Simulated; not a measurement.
# W2Ge4, PBE: a self-consistent calculation at fixed positions

Program: an electronic-structure code (development build), plane waves with its own PAW datasets. The cell is strained, with displaced atoms. It was generated, and needn't be a real material.

## Input

Lengths are in Å, energies in eV and positions fractional. Keys for the starting density, mixing and convergence are left out.

```yaml
crystal:
  lattice:
    - [0.047384, 6.763731, -0.010417]
    - [3.364083, 0.023692, -0.003848]
    - [1.699057, 1.709775, -4.63083]
  atoms:
    - { symbol: W, position: [0.999646, 0.968139, 0.012837] }
    - { symbol: W, position: [0.484333, 0.010691, 0.034195] }
    - { symbol: Ge, position: [0.165916, 0.338799, 0.329197] }
    - { symbol: Ge, position: [0.680165, 0.373869, 0.309352] }
    - { symbol: Ge, position: [0.364602, 0.647867, 0.652508] }
    - { symbol: Ge, position: [0.814621, 0.681772, 0.688793] }
kpoints:
  mp_grid: { grid: [3, 6, 4], shift: [0.5, 0.0, 0.0] }
magnetization:
  spin_polarized: false
scf:
  occupations: { method: methfessel_paxton, width: 0.0469 }
  lower_state_search: "off"
hamiltonian:
  pseudopotentials: { kind: paw }
  xc: pbe
basis:
  ecutwfc: 420
```

## Result

- Free energy: -37947.7221 eV per cell, -6324.6204 eV per atom (its zero depends on the PAW datasets)
- Energy extrapolated to zero smearing: -37947.7220 eV per cell
- Valence electrons: 84
- k-points at the start of the run: 38
- Spin: not polarised

Electrons near each atom are the smooth valence density's integral over a sphere (radii in Å: W 1.40, Ge 1.40). The spheres may overlap, only waves up to 11 Å⁻¹ are summed, and the values aren't ionic charges.

| Atom | Electrons |
|---|---|
| W 1 | 12.20 |
| W 2 | 12.25 |
| Ge 3 | 12.95 |
| Ge 4 | 13.00 |
| Ge 5 | 12.89 |
| Ge 6 | 12.85 |

Long-wave Fourier components of the smooth valence density, as its integral over the cell times exp(-iG·r), in electrons:

| h k l | d, Å | Re | Im |
|---|---|---|---|
| 1 0 0 | 6.346 | -2.27 | 1.47 |
| 0 0 1 | 4.626 | -0.26 | -3.88 |
| 1 0 1 | 4.564 | -0.06 | -0.18 |
| 1 0 -1 | 3.243 | 3.34 | 2.13 |
| 2 0 1 | 3.179 | -6.04 | 0.65 |
| 2 0 0 | 3.173 | -4.05 | 2.34 |
| 0 1 1 | 3.164 | -3.77 | -0.16 |
| 0 1 0 | 3.159 | -7.05 | 2.51 |
| 1 1 1 | 2.991 | -2.51 | 2.76 |
| 1 -1 0 | 2.956 | 5.51 | -0.90 |
| 1 1 0 | 2.715 | -0.72 | -2.52 |
| 1 -1 -1 | 2.695 | 0.26 | -9.75 |
| 1 0 2 | 2.465 | 0.39 | -0.12 |
| 2 1 1 | 2.402 | 43.6 | -3.57 |

This state isn't known to be the ground state.
